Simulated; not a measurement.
# SnSr2N2H4, r2SCAN: a self-consistent calculation at fixed positions

Program: an electronic-structure code (development build), plane waves with its own PAW datasets. The cell is a known structure type with other elements put in, at an estimated volume. It was generated, and needn't be a real material.

## Input

Lengths are in Å, energies in eV and positions fractional. Keys for the starting density, mixing and convergence are left out.

```yaml
crystal:
  lattice:
    - [0.0, 3.660887, 0.0]
    - [6.024847, -1.830443, 0.0]
    - [1.538354, 0.0, -5.468127]
  atoms:
    - { symbol: Sn, position: [0.0, 0.0, 0.0] }
    - { symbol: Sr, position: [0.8812, 0.7624, 0.7537] }
    - { symbol: Sr, position: [0.1188, 0.2376, 0.2463] }
    - { symbol: "N", position: [0.6067, 0.2134, 0.7706] }
    - { symbol: "N", position: [0.3933, 0.7866, 0.2294] }
    - { symbol: H, position: [0.61, 0.22, 0.566] }
    - { symbol: H, position: [0.39, 0.78, 0.434] }
    - { symbol: H, position: [0.701, 0.402, 0.7762] }
    - { symbol: H, position: [0.299, 0.598, 0.2238] }
kpoints:
  mp_grid: { grid: [5, 3, 4], shift: [0.5, 0.0, 0.0] }
magnetization:
  spin_polarized: false
scf:
  occupations: { method: cold, width: 0.0752 }
  lower_state_search: "off"
hamiltonian:
  pseudopotentials: { kind: paw }
  xc: r2scan
basis:
  ecutwfc: 500
```

## Result

- Free energy: -13970.2133 eV per cell, -1552.2459 eV per atom (its zero depends on the PAW datasets)
- Energy extrapolated to zero smearing: -13970.2134 eV per cell
- Valence electrons: 48
- k-points at the start of the run: 31
- Spin: not polarised

Electrons near each atom are the smooth valence density's integral over a sphere (radii in Å: Sn 1.40, Sr 1.40, N 1.02, H 0.66). The spheres may overlap, only waves up to 11 Å⁻¹ are summed, and the values aren't ionic charges.

| Atom | Electrons |
|---|---|
| Sn 1 | 12.93 |
| Sr 2 | 8.50 |
| Sr 3 | 8.50 |
| N 4 | 4.98 |
| N 5 | 4.98 |
| H 6 | 0.79 |
| H 7 | 0.79 |
| H 8 | 0.81 |
| H 9 | 0.81 |

Long-wave Fourier components of the smooth valence density, as its integral over the cell times exp(-iG·r), in electrons:

| h k l | d, Å | Re | Im |
|---|---|---|---|
| 0 1 0 | 5.800 | 14.0 | 0.00 |
| 0 0 1 | 5.468 | 11.8 | 0.00 |
| 0 1 1 | 4.658 | 6.83 | 0.00 |
| 0 1 -1 | 3.530 | 11.4 | 0.00 |
| 1 0 0 | 3.491 | 9.80 | 0.00 |
| 1 -1 0 | 3.491 | 9.79 | 0.00 |
| 1 -1 -1 | 3.058 | -3.45 | 0.00 |
| 1 0 1 | 3.058 | -3.43 | 0.00 |
| 0 2 1 | 2.909 | 8.69 | 0.00 |
| 0 2 0 | 2.900 | -7.38 | 0.00 |
| 1 0 -1 | 2.839 | 19.4 | 0.00 |
| 1 -1 1 | 2.839 | 19.4 | 0.00 |
| 0 1 2 | 2.780 | 7.21 | 0.00 |
| 0 0 2 | 2.734 | -7.16 | 0.00 |

This state isn't known to be the ground state.
